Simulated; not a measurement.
# Ca2H2Cl2, ωPBEh: a self-consistent calculation at fixed positions

Program: an electronic-structure code (development build), plane waves with its own PAW datasets. The cell is a known structure type with other elements put in, then strained and with its atoms displaced. It was generated, and needn't be a real material.

## Input

Lengths are in Å, energies in eV and positions fractional. Keys for the starting density, mixing and convergence are left out.

```yaml
crystal:
  lattice:
    - [3.640783, 0.000707, 0.000377]
    - [0.000707, 3.624632, 0.003826]
    - [0.000773, 0.007846, 7.427556]
  atoms:
    - { symbol: Ca, position: [0.979236, 0.475624, 0.138795] }
    - { symbol: Ca, position: [0.504624, 0.986151, 0.88215] }
    - { symbol: H, position: [0.957945, 0.012449, 0.998436] }
    - { symbol: H, position: [0.534177, 0.481474, 0.013611] }
    - { symbol: Cl, position: [0.004288, 0.469966, 0.670561] }
    - { symbol: Cl, position: [0.448821, 0.032887, 0.319349] }
kpoints:
  mp_grid: { grid: [3, 3, 2], shift: [0, 0, 0] }
magnetization:
  spin_polarized: false
scf:
  occupations: { method: fermi_dirac, width: 0.0651 }
hamiltonian:
  pseudopotentials: { kind: paw }
  xc: wpbeh
basis:
  ecutwfc: 420
```

## Result

The hybrid ran on the mesh above. Its free energy and density were then corrected to a 5×5×3 mesh, by adding the change that a PBE run showed between the two meshes.

- Free energy: -5838.4135 eV per cell, -973.0689 eV per atom (its zero depends on the PAW datasets)
- Valence electrons: 36
- k-points at the start of the run: 10
- Spin: not polarised

Electrons near each atom are the smooth valence density's integral over a sphere (radii in Å: Ca 1.40, H 0.66, Cl 1.28). The spheres may overlap, only waves up to 11 Å⁻¹ are summed, and the values aren't ionic charges.

| Atom | Electrons |
|---|---|
| Ca 1 | 8.65 |
| Ca 2 | 8.62 |
| H 3 | 0.78 |
| H 4 | 0.78 |
| Cl 5 | 6.22 |
| Cl 6 | 6.26 |

Long-wave Fourier components of the smooth valence density, as its integral over the cell times exp(-iG·r), in electrons:

| h k l | d, Å | Re | Im |
|---|---|---|---|
| 0 0 1 | 7.428 | 8.39 | -1.03 |
| 0 0 2 | 3.714 | -4.05 | -0.47 |
| 1 0 0 | 3.641 | 0.17 | -0.08 |
| 0 1 0 | 3.625 | 0.03 | -2.37 |
| 1 0 1 | 3.269 | -1.49 | 0.06 |
| 1 0 -1 | 3.269 | -0.35 | 3.19 |
| 0 1 1 | 3.260 | -0.32 | 1.97 |
| 0 1 -1 | 3.255 | 1.99 | -1.35 |
| 1 0 2 | 2.600 | 0.01 | -13.1 |
| 1 0 -2 | 2.600 | -2.23 | 14.9 |
| 0 1 2 | 2.597 | -0.15 | 14.9 |
| 0 1 -2 | 2.591 | 2.21 | -13.5 |
| 1 1 0 | 2.569 | -13.4 | -2.32 |
| 1 -1 0 | 2.568 | -13.2 | -0.11 |

This state isn't known to be the ground state.
